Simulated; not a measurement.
# Bi4Fe4O12, PBE +U: a self-consistent calculation at fixed positions

Program: an electronic-structure code (development build), plane waves with its own PAW datasets. The cell matches entry 2102917 of the Crystallography Open Database, at 1.004 times its volume per atom.

## Input

Lengths are in Å, energies in eV and positions fractional. Keys for the starting density, mixing and convergence are left out.

```yaml
crystal:
  lattice:
    - [0.0, 3.24422195, 9.32680265]
    - [-2.80957881, -1.62210096, 9.32680265]
    - [2.80957881, -1.62210096, 9.32680265]
  atoms:
    - { symbol: Bi, position: [0.0, 0.0, 0.0] }
    - { symbol: Bi, position: [0.5, 0.5, 0.5] }
    - { symbol: Bi, position: [0.25, 0.25, 0.25] }
    - { symbol: Bi, position: [0.75, 0.75, 0.75] }
    - { symbol: Fe, position: [0.11118, 0.11118, 0.11118] }
    - { symbol: Fe, position: [0.61118, 0.61118, 0.61118] }
    - { symbol: Fe, position: [0.36118, 0.36118, 0.36118] }
    - { symbol: Fe, position: [0.86118, 0.86118, 0.86118] }
    - { symbol: O, position: [0.49397, 0.02827, 0.90927] }
    - { symbol: O, position: [0.99397, 0.52827, 0.40927] }
    - { symbol: O, position: [0.40927, 0.99397, 0.52827] }
    - { symbol: O, position: [0.90927, 0.49397, 0.02827] }
    - { symbol: O, position: [0.02827, 0.90927, 0.49397] }
    - { symbol: O, position: [0.52827, 0.40927, 0.99397] }
    - { symbol: O, position: [0.27827, 0.74397, 0.15927] }
    - { symbol: O, position: [0.77827, 0.24397, 0.65927] }
    - { symbol: O, position: [0.24397, 0.65927, 0.77827] }
    - { symbol: O, position: [0.74397, 0.15927, 0.27827] }
    - { symbol: O, position: [0.15927, 0.27827, 0.74397] }
    - { symbol: O, position: [0.65927, 0.77827, 0.24397] }
kpoints:
  mp_grid: { grid: [4, 4, 4], shift: [0.0, 0.0, 0.0] }
magnetization:
  spin_polarized: true
scf:
  occupations: { method: tetrahedron }
hamiltonian:
  pseudopotentials: { kind: paw }
  xc: pbe
  hubbard:
    projectors: all-electron-ortho-atomic
    sites: [{ species: Fe, l: d, u_eff: 6.21 }]
basis:
  ecutwfc: 420
```

## Result

- Free energy: -74302.2116 eV per cell, -3715.1106 eV per atom (its zero depends on the PAW datasets)
- Valence electrons: 196
- k-points at the start of the run: 36 (the crystal's symmetry wasn't imposed)
- Spin: collinear
- Total spin moment of the cell: about 0.0 μB

Electrons near each atom are the smooth valence density's integral over a sphere (radii in Å: Bi 1.40, Fe 1.40, O 0.95). The spheres may overlap, only waves up to 11 Å⁻¹ are summed, and the values aren't ionic charges. The spin moments are the program's own, from other spheres that don't overlap.

| Atom | Electrons | Spin moment, μB |
|---|---|---|
| Bi 1 | 12.61 | 0.00 |
| Bi 2 | 12.61 | 0.00 |
| Bi 3 | 12.61 | 0.00 |
| Bi 4 | 12.61 | 0.00 |
| Fe 5 | 15.70 | 3.89 |
| Fe 6 | 15.70 | 3.89 |
| Fe 7 | 15.70 | -3.89 |
| Fe 8 | 15.70 | -3.89 |
| O 9 | 5.68 | 0.04 |
| O 10 | 5.68 | 0.04 |
| O 11 | 5.68 | 0.04 |
| O 12 | 5.68 | 0.04 |
| O 13 | 5.68 | 0.04 |
| O 14 | 5.68 | 0.04 |
| O 15 | 5.68 | -0.04 |
| O 16 | 5.68 | -0.04 |
| O 17 | 5.68 | -0.04 |
| O 18 | 5.68 | -0.04 |
| O 19 | 5.68 | -0.04 |
| O 20 | 5.68 | -0.04 |

Long-wave Fourier components of the smooth valence density, as its integral over the cell times exp(-iG·r), in electrons:

| h k l | d, Å | Re | Im |
|---|---|---|---|
| 1 1 2 | 3.995 | -20.6 | -30.4 |
| 1 2 1 | 3.995 | -20.6 | -30.4 |
| 2 1 1 | 3.995 | -20.6 | -30.4 |
| 3 2 3 | 2.840 | 53.3 | 15.6 |
| 3 3 2 | 2.840 | 53.3 | 15.6 |
| 2 3 3 | 2.840 | 53.3 | 15.6 |
| 0 1 -1 | 2.810 | 52.9 | 0.00 |
| 1 -1 0 | 2.810 | 52.9 | 0.00 |
| 1 0 -1 | 2.810 | 52.9 | 0.00 |
| 2 1 3 | 2.407 | -16.1 | 13.7 |
| 2 3 1 | 2.407 | 16.1 | -13.7 |
| 3 1 2 | 2.407 | 16.1 | -13.7 |
| 3 2 1 | 2.407 | -16.1 | 13.7 |
| 1 2 3 | 2.407 | 16.1 | -13.7 |

This state isn't known to be the ground state.
